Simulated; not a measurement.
# Rb4Re2F10, PBE: a self-consistent calculation at fixed positions

Program: an electronic-structure code (development build), plane waves with its own PAW datasets. The cell is a known structure type with other elements put in, then strained and with its atoms displaced. It was generated, and needn't be a real material.

## Input

Lengths are in Å, energies in eV and positions fractional. Keys for the starting density, mixing and convergence are left out.

```yaml
crystal:
  lattice:
    - [5.435539, 4.454503, -0.025822]
    - [5.436188, -4.455295, -0.015026]
    - [0.030291, 0.009774, -8.021446]
  atoms:
    - { symbol: Rb, position: [0.503405, 0.095623, 0.00667] }
    - { symbol: Rb, position: [0.524873, 0.909765, 0.514649] }
    - { symbol: Rb, position: [0.093577, 0.500316, 0.015176] }
    - { symbol: Rb, position: [0.910227, 0.512908, 0.499354] }
    - { symbol: Re, position: [0.984515, 0.007782, 0.760904] }
    - { symbol: Re, position: [0.027081, 0.998942, 0.26235] }
    - { symbol: F, position: [0.235283, 0.7858, 0.789556] }
    - { symbol: F, position: [0.773656, 0.224225, 0.251085] }
    - { symbol: F, position: [0.767935, 0.263083, 0.768491] }
    - { symbol: F, position: [0.212338, 0.791631, 0.248584] }
    - { symbol: F, position: [0.024026, 0.02682, 0.020003] }
    - { symbol: F, position: [0.979671, 0.979284, 0.499115] }
    - { symbol: F, position: [0.171739, 0.195514, 0.685162] }
    - { symbol: F, position: [0.797165, 0.833936, 0.222297] }
    - { symbol: F, position: [0.171013, 0.158377, 0.282833] }
    - { symbol: F, position: [0.810311, 0.806898, 0.825934] }
kpoints:
  mp_grid: { grid: [3, 3, 3], shift: [0.5, 0.5, 0.5] }
magnetization:
  spin_polarized: false
scf:
  occupations: { method: fermi_dirac }
  lower_state_search: "off"
hamiltonian:
  pseudopotentials: { kind: paw }
  xc: pbe
basis:
  ecutwfc: 420
```

## Result

- Free energy: -42890.7850 eV per cell, -2680.6741 eV per atom (its zero depends on the PAW datasets)
- Energy extrapolated to zero smearing: -42890.5438 eV per cell
- Valence electrons: 136
- k-points at the start of the run: 14
- Spin: not polarised

Electrons near each atom are the smooth valence density's integral over a sphere (radii in Å: Rb 1.40, Re 1.40, F 0.96). The spheres may overlap, only waves up to 11 Å⁻¹ are summed, and the values aren't ionic charges.

| Atom | Electrons |
|---|---|
| Rb 1 | 7.43 |
| Rb 2 | 7.43 |
| Rb 3 | 7.43 |
| Rb 4 | 7.43 |
| Re 5 | 13.52 |
| Re 6 | 15.29 |
| F 7 | 6.67 |
| F 8 | 6.68 |
| F 9 | 6.67 |
| F 10 | 6.86 |
| F 11 | 6.77 |
| F 12 | 6.77 |
| F 13 | 6.67 |
| F 14 | 6.68 |
| F 15 | 6.97 |
| F 16 | 6.68 |

Long-wave Fourier components of the smooth valence density, as its integral over the cell times exp(-iG·r), in electrons:

| h k l | d, Å | Re | Im |
|---|---|---|---|
| 0 0 1 | 8.021 | 2.62 | -2.28 |
| 0 1 0 | 6.892 | 52.6 | -0.53 |
| 1 0 0 | 6.891 | 51.8 | 1.33 |
| 1 1 0 | 5.436 | 22.7 | -3.47 |
| 1 0 1 | 5.244 | -3.59 | -5.74 |
| 0 1 1 | 5.235 | 0.68 | -5.74 |
| 0 1 -1 | 5.220 | -0.61 | 3.03 |
| 1 0 -1 | 5.210 | 2.41 | -0.52 |
| 1 1 1 | 4.516 | 2.28 | 12.4 |
| 1 1 -1 | 4.484 | 2.55 | 15.7 |
| 1 -1 0 | 4.455 | 16.0 | -0.94 |
| 0 0 2 | 4.011 | -29.6 | 4.29 |
| 1 -1 1 | 3.899 | -5.35 | -2.24 |
| 1 -1 -1 | 3.890 | -0.17 | 1.27 |

This state isn't known to be the ground state.
